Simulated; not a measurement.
# FeF6Rb2La, r2SCAN50: a self-consistent calculation at fixed positions

Program: an electronic-structure code (development build), plane waves with its own PAW datasets. The cell is a known structure type with other elements put in, then strained and with its atoms displaced. It was generated, and needn't be a real material.

## Input

Lengths are in Å, energies in eV and positions fractional. Keys for the starting density, mixing and convergence are left out.

```yaml
crystal:
  lattice:
    - [0.020762, 4.345048, 4.387705]
    - [4.448842, 0.053159, 4.355308]
    - [4.390277, 4.254086, 0.111724]
  atoms:
    - { symbol: Fe, position: [0.995177, 0.010421, 0.000391] }
    - { symbol: F, position: [0.785082, 0.207402, 0.216455] }
    - { symbol: F, position: [0.199079, 0.777808, 0.234252] }
    - { symbol: F, position: [0.217597, 0.777811, 0.792388] }
    - { symbol: F, position: [0.772879, 0.230366, 0.765746] }
    - { symbol: F, position: [0.219697, 0.221181, 0.775353] }
    - { symbol: F, position: [0.791907, 0.783562, 0.198605] }
    - { symbol: Rb, position: [0.236123, 0.260074, 0.26573] }
    - { symbol: Rb, position: [0.760081, 0.738341, 0.758169] }
    - { symbol: La, position: [0.501044, 0.483645, 0.508425] }
kpoints:
  mp_grid: { grid: [2, 2, 2], shift: [0, 0, 0] }
magnetization:
  spin_polarized: false
scf:
  occupations: { method: fermi_dirac }
hamiltonian:
  pseudopotentials: { kind: paw }
  xc: r2scan50
basis:
  ecutwfc: 500
```

## Result

The hybrid ran on the mesh above. Its free energy and density were then corrected to a 4×4×4 mesh, by adding the change that an r2SCAN run showed between the two meshes.

- Free energy: -22165.5348 eV per cell, -2216.5535 eV per atom (its zero depends on the PAW datasets)
- Valence electrons: 87
- k-points at the start of the run: 8
- Spin: not polarised

Electrons near each atom are the smooth valence density's integral over a sphere (radii in Å: Fe 1.40, F 0.96, Rb 1.40, La 1.40). The spheres may overlap, only waves up to 11 Å⁻¹ are summed, and the values aren't ionic charges.

| Atom | Electrons |
|---|---|
| Fe 1 | 16.93 |
| F 2 | 6.85 |
| F 3 | 6.83 |
| F 4 | 6.81 |
| F 5 | 6.83 |
| F 6 | 6.84 |
| F 7 | 6.83 |
| Rb 8 | 7.47 |
| Rb 9 | 7.47 |
| La 10 | 8.18 |

Long-wave Fourier components of the smooth valence density, as its integral over the cell times exp(-iG·r), in electrons:

| h k l | d, Å | Re | Im |
|---|---|---|---|
| 1 1 1 | 5.073 | 14.8 | -0.56 |
| 1 0 0 | 5.042 | 16.3 | 0.60 |
| 0 1 0 | 4.988 | 13.1 | -1.53 |
| 0 0 1 | 4.900 | 13.9 | 0.49 |
| 0 1 1 | 4.409 | 21.8 | 0.57 |
| 1 1 0 | 4.313 | 21.4 | 1.81 |
| 1 0 1 | 4.271 | 21.4 | -0.23 |
| 1 2 1 | 3.112 | 15.1 | -1.36 |
| 2 1 1 | 3.087 | 15.0 | -1.82 |
| 1 -1 0 | 3.082 | 14.8 | -0.17 |
| 1 0 -1 | 3.055 | 15.0 | 3.29 |
| 1 1 2 | 3.054 | 14.4 | -0.87 |
| 0 1 -1 | 2.985 | 13.8 | 2.64 |
| 1 2 2 | 2.660 | 2.66 | -1.35 |

This state isn't known to be the ground state.
